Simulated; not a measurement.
# Cr2O4H2Mg2In2, a composed functional: a self-consistent calculation at fixed positions

Program: an electronic-structure code (development build), plane waves with its own PAW datasets. The cell is a stack of two films. It was generated, and needn't be a real material.

## Input

Lengths are in Å, energies in eV and positions fractional. Keys for the starting density, mixing and convergence are left out.

```yaml
crystal:
  lattice:
    - [4.30114, -0.007555, 0.001448]
    - [0.008209, -4.799629, -0.047262]
    - [0.00274, 0.082313, 8.135117]
  atoms:
    - { symbol: Cr, position: [0.437332, 0.197083, 0.102965], spin: 3.0 }
    - { symbol: Cr, position: [0.950427, 0.658912, 0.267329], spin: 3.0 }
    - { symbol: O, position: [0.669655, 0.575972, 0.101472] }
    - { symbol: O, position: [0.742864, 0.063932, 0.290885] }
    - { symbol: O, position: [0.199438, 0.848552, 0.101122] }
    - { symbol: O, position: [0.174401, 0.35114, 0.29252] }
    - { symbol: H, position: [0.414826, 0.70207, 0.089603] }
    - { symbol: H, position: [0.997056, 0.228827, 0.26393] }
    - { symbol: Mg, position: [0.667603, 0.035373, 0.838424] }
    - { symbol: Mg, position: [0.645701, 0.545312, 0.577334] }
    - { symbol: In, position: [0.163729, 0.527756, 0.849895] }
    - { symbol: In, position: [0.17255, 0.042629, 0.578161] }
kpoints:
  mp_grid: { grid: [4, 4, 3], shift: [0.5, 0.5, 0.0] }
magnetization:
  spin_polarized: true
scf:
  occupations: { method: fermi_dirac, width: 0.1431 }
hamiltonian:
  pseudopotentials: { kind: paw }
  xc:
    exchange: { pbe: { weight: 1.0, kappa: 0.817, mu: 0.2786 } }
    correlation: { pbe: { weight: 1.0, beta: 0.0654 } }
basis:
  ecutwfc: 420
```

## Result

- Free energy: -24266.1831 eV per cell, -2022.1819 eV per atom (its zero depends on the PAW datasets)
- Energy extrapolated to zero smearing: -24266.0216 eV per cell
- Valence electrons: 100
- k-points at the start of the run: 24
- Spin: collinear
- Total spin moment of the cell: about 6.3 μB

Electrons near each atom are the smooth valence density's integral over a sphere (radii in Å: Cr 1.40, O 0.95, H 0.66, Mg 1.40, In 1.40). The spheres may overlap, only waves up to 11 Å⁻¹ are summed, and the values aren't ionic charges. The spin moments are the program's own, from other spheres that don't overlap.

| Atom | Electrons | Spin moment, μB |
|---|---|---|
| Cr 1 | 13.52 | 2.60 |
| Cr 2 | 14.13 | 2.07 |
| O 3 | 5.74 | -0.01 |
| O 4 | 5.61 | -0.03 |
| O 5 | 5.78 | -0.01 |
| O 6 | 5.95 | 0.00 |
| H 7 | 0.86 | 0.01 |
| H 8 | 1.11 | 0.01 |
| Mg 9 | 8.97 | 0.04 |
| Mg 10 | 8.84 | 0.01 |
| In 11 | 11.45 | 0.00 |
| In 12 | 11.40 | -0.01 |

Long-wave Fourier components of the smooth valence density, as its integral over the cell times exp(-iG·r), in electrons:

| h k l | d, Å | Re | Im |
|---|---|---|---|
| 0 0 1 | 8.134 | 9.18 | -12.8 |
| 0 1 0 | 4.799 | -2.47 | -1.32 |
| 1 0 0 | 4.301 | 2.14 | -4.28 |
| 0 1 -1 | 4.170 | -1.86 | -4.37 |
| 0 1 1 | 4.098 | -0.15 | 1.20 |
| 0 0 2 | 4.067 | -10.8 | -11.7 |
| 1 0 1 | 3.803 | -7.13 | -9.37 |
| 1 0 -1 | 3.801 | -12.0 | 1.94 |
| 1 1 0 | 3.208 | -12.6 | 11.5 |
| 1 -1 0 | 3.197 | 0.36 | -14.6 |
| 0 1 -2 | 3.134 | 4.91 | 0.67 |
| 0 1 2 | 3.072 | 2.27 | -6.12 |
| 1 1 -1 | 2.998 | -11.7 | 9.89 |
| 1 -1 1 | 2.990 | -27.4 | -0.16 |

This state isn't known to be the ground state.
